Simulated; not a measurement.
# Pt2Tl4Ba2O6MnW, a composed functional: a self-consistent calculation at fixed positions

Program: an electronic-structure code (development build), plane waves with its own PAW datasets. The cell is a stack of two films. It was generated, and needn't be a real material.

## Input

Lengths are in Å, energies in eV and positions fractional. Keys for the starting density, mixing and convergence are left out.

```yaml
crystal:
  lattice:
    - [5.585025, 0.092296, 0.024045]
    - [-2.870531, -4.866733, 0.015224]
    - [0.043198, -0.056517, 10.114004]
  atoms:
    - { symbol: Pt, position: [0.212509, 0.317487, 0.308795] }
    - { symbol: Pt, position: [0.214445, 0.839317, 0.315154] }
    - { symbol: Tl, position: [0.045349, 0.976527, 0.076128] }
    - { symbol: Tl, position: [0.689878, 0.231061, 0.216037] }
    - { symbol: Tl, position: [0.421306, 0.639416, 0.074733] }
    - { symbol: Tl, position: [0.74958, 0.783531, 0.375593] }
    - { symbol: Ba, position: [0.800834, 0.279531, 0.908515] }
    - { symbol: Ba, position: [0.15201, 0.899155, 0.663671] }
    - { symbol: O, position: [0.629829, 0.892826, 0.675918] }
    - { symbol: O, position: [0.79065, 0.712719, 0.901401] }
    - { symbol: O, position: [0.2868, 0.19239, 0.918628] }
    - { symbol: O, position: [0.178476, 0.468379, 0.692031] }
    - { symbol: O, position: [0.326492, 0.71072, 0.917319] }
    - { symbol: O, position: [0.654281, 0.42244, 0.669808] }
    - { symbol: Mn, position: [0.454937, 0.546117, 0.787215] }
    - { symbol: W, position: [0.77192, 0.234029, 0.55084] }
kpoints:
  mp_grid: { grid: [4, 4, 2], shift: [0.0, 0.0, 0.0] }
magnetization:
  spin_polarized: false
scf:
  occupations: { method: fermi_dirac }
  lower_state_search: "off"
hamiltonian:
  pseudopotentials: { kind: paw }
  xc: { exchange: { pbe: 0.13, slater: 0.87 }, correlation: pbesol }
total_charge: -1
basis:
  ecutwfc: 420
```

## Result

- Free energy: -97645.7979 eV per cell, -6102.8624 eV per atom (its zero depends on the PAW datasets)
- Energy extrapolated to zero smearing: -97645.6208 eV per cell
- Valence electrons: 174
- k-points at the start of the run: 20
- Spin: not polarised

Electrons near each atom are the smooth valence density's integral over a sphere (radii in Å: Pt 1.40, Tl 1.40, Ba 1.40, O 0.95, Mn 1.40, W 1.40). The spheres may overlap, only waves up to 11 Å⁻¹ are summed, and the values aren't ionic charges.

| Atom | Electrons |
|---|---|
| Pt 1 | 16.92 |
| Pt 2 | 17.03 |
| Tl 3 | 11.57 |
| Tl 4 | 11.46 |
| Tl 5 | 11.90 |
| Tl 6 | 11.46 |
| Ba 7 | 7.50 |
| Ba 8 | 7.44 |
| O 9 | 5.57 |
| O 10 | 5.59 |
| O 11 | 5.60 |
| O 12 | 5.67 |
| O 13 | 5.79 |
| O 14 | 5.65 |
| Mn 15 | 15.92 |
| W 16 | 12.31 |

Long-wave Fourier components of the smooth valence density, as its integral over the cell times exp(-iG·r), in electrons:

| h k l | d, Å | Re | Im |
|---|---|---|---|
| 0 0 1 | 10.113 | 3.78 | -7.67 |
| 0 0 2 | 5.057 | -24.6 | 12.1 |
| 1 -1 0 | 4.901 | 10.4 | 10.9 |
| 0 1 0 | 4.818 | -5.18 | 3.79 |
| 1 0 0 | 4.763 | -8.09 | -10.6 |
| 1 -1 1 | 4.414 | 6.08 | 5.32 |
| 1 -1 -1 | 4.407 | 18.2 | 1.27 |
| 0 1 1 | 4.369 | -7.26 | -11.7 |
| 1 0 1 | 4.331 | -19.4 | -24.9 |
| 0 1 -1 | 4.331 | -1.47 | 25.8 |
| 1 0 -1 | 4.287 | 6.48 | 4.69 |
| 1 -1 2 | 3.523 | -2.28 | 13.3 |
| 1 -1 -2 | 3.516 | -4.34 | -15.1 |
| 0 1 2 | 3.508 | 1.48 | -4.00 |

This state isn't known to be the ground state.
